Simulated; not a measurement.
# S4Cu2Sc2, r2SCAN +U: a self-consistent calculation at fixed positions

Program: an electronic-structure code (development build), plane waves with its own PAW datasets. The cell is strained, with displaced atoms. It was generated, and needn't be a real material.

## Input

Lengths are in Å, energies in eV and positions fractional. Keys for the starting density, mixing and convergence are left out.

```yaml
crystal:
  lattice:
    - [5.734271, 3.314964, 0.005408]
    - [-1.792735, 3.10939, 0.008932]
    - [-0.002878, 0.015185, 6.307301]
  atoms:
    - { symbol: S, position: [0.175568, 0.518163, 0.778718] }
    - { symbol: S, position: [0.659109, 0.956077, 0.810219] }
    - { symbol: S, position: [0.332701, 0.064874, 0.252289] }
    - { symbol: S, position: [0.816297, 0.489426, 0.233972] }
    - { symbol: Cu, position: [0.180054, 0.49082, 0.398408] }
    - { symbol: Cu, position: [0.671642, 0.003675, 0.405982] }
    - { symbol: Sc, position: [0.01108, 0.989127, 0.9848] }
    - { symbol: Sc, position: [0.507887, 0.419465, 0.002105] }
kpoints:
  mp_grid: { grid: [3, 5, 3], shift: [0.5, 0.0, 0.5] }
magnetization:
  spin_polarized: true
scf:
  occupations: { method: fermi_dirac }
hamiltonian:
  pseudopotentials: { kind: paw }
  xc: r2scan
  hubbard:
    projectors: all-electron-ortho-atomic
    sites: [{ species: Cu, l: d, u_eff: 2.87 }]
basis:
  ecutwfc: 500
```

## Result

- Free energy: -21177.0470 eV per cell, -2647.1309 eV per atom (its zero depends on the PAW datasets)
- Energy extrapolated to zero smearing: -21177.0469 eV per cell
- Valence electrons: 84
- k-points at the start of the run: 23
- Spin: collinear, with every site's spin moment under 0.01 μB

Electrons near each atom are the smooth valence density's integral over a sphere (radii in Å: S 1.32, Cu 1.40, Sc 1.40). The spheres may overlap, only waves up to 11 Å⁻¹ are summed, and the values aren't ionic charges.

| Atom | Electrons |
|---|---|
| S 1 | 5.49 |
| S 2 | 5.54 |
| S 3 | 5.73 |
| S 4 | 5.54 |
| Cu 5 | 18.73 |
| Cu 6 | 18.54 |
| Sc 7 | 9.53 |
| Sc 8 | 9.86 |

Long-wave Fourier components of the smooth valence density, as the integral over the cell of the density times exp(-iG·r), in electrons:

| h k l | d, Å | Re | Im |
|---|---|---|---|
| 1 0 0 | 6.623 | -1.83 | -0.62 |
| 0 0 1 | 6.307 | -7.14 | -20.0 |
| 1 0 1 | 4.571 | 0.30 | 2.07 |
| 1 0 -1 | 4.564 | 0.60 | -0.36 |
| 0 1 0 | 3.589 | 0.48 | -4.61 |
| 2 0 0 | 3.312 | -11.5 | -26.4 |
| 1 1 0 | 3.157 | -8.02 | 29.5 |
| 1 -1 0 | 3.154 | -5.02 | 22.2 |
| 0 0 2 | 3.154 | 12.4 | 31.7 |
| 0 1 1 | 3.126 | -2.72 | -0.17 |
| 0 1 -1 | 3.113 | 3.68 | -2.62 |
| 2 0 1 | 2.934 | 20.4 | 27.3 |
| 2 0 -1 | 2.930 | 30.3 | 5.27 |
| 1 0 2 | 2.849 | -0.11 | 1.57 |

This state isn't known to be the ground state.
